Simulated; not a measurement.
# Br4Cd2, a composed functional: a self-consistent calculation at fixed positions

Program: an electronic-structure code (development build), plane waves with its own PAW datasets. The cell is a slab in vacuum. It was generated, and needn't be a real material.

## Input

Lengths are in Å, energies in eV and positions fractional. Keys for the starting density, mixing and convergence are left out.

```yaml
crystal:
  lattice:
    - [12.924973, 0.0, 0.0]
    - [-0.063376, 4.246077, 0.0]
    - [0.0, 0.0, 15.731112]
  atoms:
    - { symbol: Br, position: [0.986489, 0.535131, 0.105354] }
    - { symbol: Br, position: [0.477806, 0.125117, 0.182013] }
    - { symbol: Cd, position: [0.349962, 0.633047, 0.11189] }
    - { symbol: Cd, position: [0.857027, 0.108169, 0.183518] }
    - { symbol: Br, position: [0.250712, 0.154794, 0.050161] }
    - { symbol: Br, position: [0.758391, 0.028524, 0.041434] }
kpoints:
  mp_grid: { grid: [2, 4, 1], shift: [0.0, 0.5, 0.0] }
magnetization:
  spin_polarized: false
scf:
  occupations: { method: fermi_dirac }
  lower_state_search: "off"
hamiltonian:
  pseudopotentials: { kind: paw }
  xc:
    exchange: { pbe: { weight: 1.0, kappa: 0.497, mu: 0.1619 } }
    correlation: lyp
basis:
  ecutwfc: 420
```

## Result

- Free energy: -27389.4755 eV per cell, -4564.9126 eV per atom (its zero depends on the PAW datasets)
- Energy extrapolated to zero smearing: -27389.4464 eV per cell
- Valence electrons: 68
- k-points at the start of the run: 4
- Spin: not polarised

Electrons near each atom are the smooth valence density's integral over a sphere (radii in Å: Br 1.40, Cd 1.40). The spheres may overlap, only waves up to 11 Å⁻¹ are summed, and the values aren't ionic charges.

| Atom | Electrons |
|---|---|
| Br 1 | 5.91 |
| Br 2 | 5.95 |
| Cd 3 | 18.52 |
| Cd 4 | 18.49 |
| Br 5 | 6.02 |
| Br 6 | 5.93 |

Long-wave Fourier components of the smooth valence density, as its integral over the cell times exp(-iG·r), in electrons:

| h k l | d, Å | Re | Im |
|---|---|---|---|
| 0 0 1 | 15.731 | 44.2 | -44.7 |
| 1 0 0 | 12.924 | 0.98 | -0.89 |
| 1 0 1 | 9.986 | 1.85 | -7.09 |
| 1 0 -1 | 9.986 | -3.65 | -3.71 |
| 0 0 2 | 7.866 | -1.47 | -49.5 |
| 1 0 2 | 6.719 | -8.15 | -10.0 |
| 1 0 -2 | 6.719 | 0.81 | -11.3 |
| 2 0 0 | 6.462 | -9.69 | 37.6 |
| 2 0 1 | 5.977 | 18.7 | 23.6 |
| 2 0 -1 | 5.977 | -38.5 | 19.9 |
| 0 0 3 | 5.244 | -25.5 | -20.8 |
| 2 0 2 | 4.993 | 21.2 | -3.60 |
| 2 0 -2 | 4.993 | -39.2 | -13.4 |
| 1 0 3 | 4.859 | -17.5 | 1.17 |

This state isn't known to be the ground state.
